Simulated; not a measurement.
# SnH6K2O6, a composed functional: a self-consistent calculation at fixed positions

Program: an electronic-structure code (development build), plane waves with its own PAW datasets. The cell is a slab in vacuum. It was generated, and needn't be a real material.

## Input

Lengths are in Å, energies in eV and positions fractional. Keys for the starting density, mixing and convergence are left out.

```yaml
crystal:
  lattice:
    - [5.948489, 0.0, 0.0]
    - [2.120075, -5.454616, 0.0]
    - [0.0, 0.0, 14.992407]
  atoms:
    - { symbol: Sn, position: [0.239086, 0.24531, 0.327093] }
    - { symbol: H, position: [0.30873, 0.872985, 0.099164] }
    - { symbol: H, position: [0.837142, 0.401249, 0.050633] }
    - { symbol: H, position: [0.545459, 0.433642, 0.256655] }
    - { symbol: H, position: [0.896899, 0.344368, 0.1977] }
    - { symbol: H, position: [0.383417, 0.823506, 0.242663] }
    - { symbol: H, position: [0.660024, 0.795258, 0.040905] }
    - { symbol: K, position: [0.332004, 0.341631, 0.069606] }
    - { symbol: K, position: [0.874693, 0.880927, 0.224012] }
    - { symbol: O, position: [0.319552, 0.815571, 0.029464] }
    - { symbol: O, position: [0.853475, 0.242817, 0.076098] }
    - { symbol: O, position: [0.373803, 0.487968, 0.257289] }
    - { symbol: O, position: [0.899158, 0.394801, 0.265143] }
    - { symbol: O, position: [0.370245, 0.980691, 0.221968] }
    - { symbol: O, position: [0.8548, 0.744453, 0.040776] }
kpoints:
  mp_grid: { grid: [3, 4, 1], shift: [0.5, 0.5, 0.0] }
magnetization:
  spin_polarized: false
scf:
  occupations: { method: gaussian, width: 0.0107 }
  lower_state_search: "off"
hamiltonian:
  pseudopotentials: { kind: paw }
  xc: { exchange: b88, correlation: lda }
basis:
  ecutwfc: 420
```

## Result

- Free energy: -12783.7210 eV per cell, -852.2481 eV per atom (its zero depends on the PAW datasets)
- Energy extrapolated to zero smearing: -12783.7203 eV per cell
- Valence electrons: 74
- k-points at the start of the run: 6
- Spin: not polarised

Electrons near each atom are the smooth valence density's integral over a sphere (radii in Å: Sn 1.40, H 0.66, K 1.40, O 0.95). The spheres may overlap, only waves up to 11 Å⁻¹ are summed, and the values aren't ionic charges.

| Atom | Electrons |
|---|---|
| Sn 1 | 12.25 |
| H 2 | 0.81 |
| H 3 | 1.05 |
| H 4 | 1.10 |
| H 5 | 0.86 |
| H 6 | 1.12 |
| H 7 | 0.81 |
| K 8 | 7.81 |
| K 9 | 7.82 |
| O 10 | 5.51 |
| O 11 | 5.65 |
| O 12 | 5.85 |
| O 13 | 5.77 |
| O 14 | 5.86 |
| O 15 | 5.51 |

Long-wave Fourier components of the smooth valence density, as its integral over the cell times exp(-iG·r), in electrons:

| h k l | d, Å | Re | Im |
|---|---|---|---|
| 0 0 1 | 14.992 | 23.2 | -51.2 |
| 0 0 2 | 7.496 | -13.3 | -10.7 |
| 1 0 0 | 5.544 | 2.54 | -12.8 |
| 0 1 0 | 5.455 | -1.11 | -9.99 |
| 1 0 1 | 5.200 | -9.49 | 1.71 |
| 1 0 -1 | 5.200 | 10.4 | 5.66 |
| 0 1 1 | 5.126 | -9.78 | 8.09 |
| 0 1 -1 | 5.126 | 12.1 | 6.29 |
| 0 0 3 | 4.997 | 18.4 | 4.17 |
| 1 1 0 | 4.869 | -10.6 | -0.70 |
| 1 1 1 | 4.631 | 4.04 | 10.3 |
| 1 1 -1 | 4.631 | 5.01 | -7.79 |
| 1 0 2 | 4.458 | 7.55 | 4.18 |
| 1 0 -2 | 4.458 | -8.76 | 4.74 |

This state isn't known to be the ground state.
